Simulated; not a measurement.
# Cr2W2O8, LDA: a self-consistent calculation at fixed positions

Program: an electronic-structure code (development build), plane waves with its own PAW datasets. The cell is a known structure type with other elements put in, at an estimated volume. It was generated, and needn't be a real material.

## Input

Lengths are in Å, energies in eV and positions fractional. Keys for the starting density, mixing and convergence are left out.

```yaml
crystal:
  lattice:
    - [4.65542209, 0.0, 0.0]
    - [0.0, 5.67592538, 0.0]
    - [-0.05393939, 0.0, 4.88867766]
  atoms:
    - { symbol: Cr, position: [0.5, 0.6833, 0.25] }
    - { symbol: Cr, position: [0.5, 0.3167, 0.75] }
    - { symbol: W, position: [0.0, 0.1823, 0.25] }
    - { symbol: W, position: [0.0, 0.8177, 0.75] }
    - { symbol: O, position: [0.2547, 0.3772, 0.4005] }
    - { symbol: O, position: [0.7453, 0.3772, 0.0995] }
    - { symbol: O, position: [0.7453, 0.6228, 0.5995] }
    - { symbol: O, position: [0.2547, 0.6228, 0.9005] }
    - { symbol: O, position: [0.2171, 0.8955, 0.436] }
    - { symbol: O, position: [0.7829, 0.8955, 0.064] }
    - { symbol: O, position: [0.7829, 0.1045, 0.564] }
    - { symbol: O, position: [0.2171, 0.1045, 0.936] }
kpoints:
  mp_grid: { grid: [4, 3, 4], shift: [0.5, 0.5, 0.5] }
magnetization:
  spin_polarized: false
scf:
  occupations: { method: fermi_dirac, width: 0.0556 }
  lower_state_search: "off"
hamiltonian:
  pseudopotentials: { kind: paw }
  xc: lda
basis:
  ecutwfc: 420
```

## Result

- Free energy: -31348.1397 eV per cell, -2612.3450 eV per atom (its zero depends on the PAW datasets)
- Energy extrapolated to zero smearing: -31348.0548 eV per cell
- Valence electrons: 104
- k-points at the start of the run: 16
- Spin: not polarised

Electrons near each atom are the smooth valence density's integral over a sphere (radii in Å: Cr 1.40, W 1.40, O 0.95). The spheres may overlap, only waves up to 11 Å⁻¹ are summed, and the values aren't ionic charges.

| Atom | Electrons |
|---|---|
| Cr 1 | 13.51 |
| Cr 2 | 13.51 |
| W 3 | 13.90 |
| W 4 | 13.90 |
| O 5 | 5.78 |
| O 6 | 5.78 |
| O 7 | 5.78 |
| O 8 | 5.78 |
| O 9 | 5.78 |
| O 10 | 5.78 |
| O 11 | 5.78 |
| O 12 | 5.78 |

Long-wave Fourier components of the smooth valence density, as its integral over the cell times exp(-iG·r), in electrons:

| h k l | d, Å | Re | Im |
|---|---|---|---|
| 0 1 0 | 5.676 | 1.04 | 0.00 |
| 1 0 0 | 4.655 | 1.15 | 0.00 |
| 0 1 1 | 3.704 | -0.12 | 0.00 |
| 0 1 -1 | 3.704 | 0.12 | 0.00 |
| 1 1 0 | 3.599 | 18.9 | 0.00 |
| 1 -1 0 | 3.599 | 18.9 | 0.00 |
| 1 1 -1 | 2.910 | 28.4 | 0.00 |
| 1 -1 -1 | 2.910 | -28.4 | 0.00 |
| 1 1 1 | 2.887 | -27.7 | 0.00 |
| 1 -1 1 | 2.887 | 27.7 | 0.00 |
| 0 2 0 | 2.838 | -16.2 | 0.00 |
| 0 2 1 | 2.454 | -5.73 | 0.00 |
| 0 2 -1 | 2.454 | 5.73 | 0.00 |
| 0 0 2 | 2.444 | -11.9 | 0.00 |

This state isn't known to be the ground state.
